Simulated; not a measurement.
# Fe2Cl6Rb2, PBE +U: a self-consistent calculation at fixed positions

Program: an electronic-structure code (development build), plane waves with its own PAW datasets. The cell is a known structure type with other elements put in, at an estimated volume. It was generated, and needn't be a real material.

## Input

Lengths are in Å, energies in eV and positions fractional. Keys for the starting density, mixing and convergence are left out.

```yaml
crystal:
  lattice:
    - [0.0, 5.11179498, 5.11179498]
    - [5.11179498, 0.0, 5.11179498]
    - [5.11179498, 5.11179498, 0.0]
  symmetry: { detect: false, time_reversal: true }
  atoms:
    - { symbol: Fe, position: [0.0, 0.0, 0.0], spin: 4.0 }
    - { symbol: Fe, position: [0.5, 0.5, 0.5], spin: -4.0 }
    - { symbol: Cl, position: [0.75, 0.25, 0.25] }
    - { symbol: Cl, position: [0.25, 0.75, 0.75] }
    - { symbol: Cl, position: [0.25, 0.75, 0.25] }
    - { symbol: Cl, position: [0.75, 0.25, 0.75] }
    - { symbol: Cl, position: [0.25, 0.25, 0.75] }
    - { symbol: Cl, position: [0.75, 0.75, 0.25] }
    - { symbol: Rb, position: [0.25, 0.25, 0.25] }
    - { symbol: Rb, position: [0.75, 0.75, 0.75] }
kpoints:
  mp_grid: { grid: [3, 3, 3], shift: [0.0, 0.0, 0.0] }
magnetization:
  spin_polarized: true
scf:
  occupations: { method: gaussian, width: 0.076 }
  lower_state_search: "off"
hamiltonian:
  pseudopotentials: { kind: paw }
  xc: pbe
  hubbard:
    projectors: all-electron-ortho-atomic
    sites: [{ l: d, u_eff: 4.04, site: 0 }, { l: d, u_eff: 4.04, site: 1 }]
basis:
  ecutwfc: 420
```

## Result

- Free energy: -21983.1895 eV per cell, -2198.3190 eV per atom (its zero depends on the PAW datasets)
- Energy extrapolated to zero smearing: -21983.1895 eV per cell
- Valence electrons: 92
- k-points at the start of the run: 14
- Spin: collinear
- Total spin moment of the cell: about 0.0 μB

Electrons near each atom are the smooth valence density's integral over a sphere (radii in Å: Fe 1.40, Cl 1.28, Rb 1.40). The spheres may overlap, only waves up to 11 Å⁻¹ are summed, and the values aren't ionic charges. The spin moments are the program's own, from other spheres that don't overlap.

| Atom | Electrons | Spin moment, μB |
|---|---|---|
| Fe 1 | 14.82 | 3.61 |
| Fe 2 | 14.82 | -3.61 |
| Cl 3 | 6.23 | -0.01 |
| Cl 4 | 6.23 | -0.01 |
| Cl 5 | 6.23 | -0.01 |
| Cl 6 | 6.23 | -0.01 |
| Cl 7 | 6.24 | 0.01 |
| Cl 8 | 6.24 | 0.01 |
| Rb 9 | 7.44 | 0.00 |
| Rb 10 | 7.44 | 0.00 |

Long-wave Fourier components of the smooth valence density, as its integral over the cell times exp(-iG·r), in electrons:

| h k l | d, Å | Re | Im |
|---|---|---|---|
| 0 1 1 | 5.112 | 25.5 | 0.00 |
| 1 0 1 | 5.112 | 25.5 | 0.00 |
| 1 1 0 | 5.112 | 25.6 | 0.00 |
| 0 1 -1 | 3.615 | 25.8 | 0.00 |
| 1 0 -1 | 3.615 | 25.8 | 0.00 |
| 1 1 2 | 3.615 | 25.7 | 0.00 |
| 1 2 1 | 3.615 | 25.8 | 0.00 |
| 1 -1 0 | 3.615 | 25.9 | 0.00 |
| 2 1 1 | 3.615 | 25.8 | 0.00 |
| 0 2 1 | 3.083 | -0.07 | 0.00 |
| 1 1 -1 | 3.083 | 0.07 | 0.00 |
| 1 2 0 | 3.083 | 0.08 | 0.00 |
| 1 -1 1 | 3.083 | -0.08 | 0.00 |
| 1 -1 -1 | 3.083 | -0.09 | 0.00 |

This state isn't known to be the ground state.
